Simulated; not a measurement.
# SnAg2Au4, PBE: a self-consistent calculation at fixed positions

Program: an electronic-structure code (development build), plane waves with its own PAW datasets. The cell is a known structure type with other elements put in, then strained and with its atoms displaced. It was generated, and needn't be a real material.

## Input

Lengths are in Å, energies in eV and positions fractional. Keys for the starting density, mixing and convergence are left out.

```yaml
crystal:
  lattice:
    - [5.481693, -0.007848, 0.002361]
    - [-0.007848, 5.4721, -0.002854]
    - [0.002361, -0.002854, 5.502574]
  atoms:
    - { symbol: Sn, position: [0.024849, 0.002102, 0.0512] }
    - { symbol: Ag, position: [0.96982, 0.466871, 0.478195] }
    - { symbol: Ag, position: [0.445487, 0.034467, 0.479401] }
    - { symbol: Au, position: [0.282994, 0.28841, 0.204678] }
    - { symbol: Au, position: [0.251051, 0.740926, 0.787684] }
    - { symbol: Au, position: [0.777496, 0.743111, 0.253898] }
    - { symbol: Au, position: [0.703763, 0.259527, 0.781346] }
kpoints:
  mp_grid: { grid: [4, 4, 3], shift: [0.5, 0.5, 0.0] }
magnetization:
  spin_polarized: false
scf:
  occupations: { method: fermi_dirac }
  lower_state_search: "off"
hamiltonian:
  pseudopotentials: { kind: paw }
  xc: pbe
basis:
  ecutwfc: 420
```

## Result

- Free energy: -73794.8509 eV per cell, -10542.1216 eV per atom (its zero depends on the PAW datasets)
- Energy extrapolated to zero smearing: -73794.8169 eV per cell
- Valence electrons: 128
- k-points at the start of the run: 24
- Spin: not polarised

Electrons near each atom are the smooth valence density's integral over a sphere (radii in Å: Sn 1.40, Ag 1.40, Au 1.40). The spheres may overlap, only waves up to 11 Å⁻¹ are summed, and the values aren't ionic charges.

| Atom | Electrons |
|---|---|
| Sn 1 | 12.98 |
| Ag 2 | 18.54 |
| Ag 3 | 18.48 |
| Au 4 | 18.28 |
| Au 5 | 17.92 |
| Au 6 | 18.25 |
| Au 7 | 17.87 |

Long-wave Fourier components of the smooth valence density, as its integral over the cell times exp(-iG·r), in electrons:

| h k l | d, Å | Re | Im |
|---|---|---|---|
| 0 0 1 | 5.503 | -10.8 | -8.09 |
| 1 0 0 | 5.482 | 6.80 | -4.76 |
| 0 1 0 | 5.472 | 5.08 | -6.67 |
| 1 0 1 | 3.885 | 7.25 | -11.1 |
| 0 1 -1 | 3.882 | 7.80 | 3.19 |
| 1 0 -1 | 3.882 | 6.56 | 2.78 |
| 1 -1 0 | 3.878 | -17.0 | -15.4 |
| 0 1 1 | 3.878 | 8.18 | 1.65 |
| 1 1 0 | 3.867 | -17.4 | 2.66 |
| 1 -1 1 | 3.172 | 29.9 | -41.3 |
| 1 -1 -1 | 3.168 | 30.0 | 51.4 |
| 1 1 -1 | 3.164 | 33.1 | -39.7 |
| 1 1 1 | 3.164 | 37.1 | 54.4 |
| 0 0 2 | 2.751 | -10.6 | 5.49 |

This state isn't known to be the ground state.
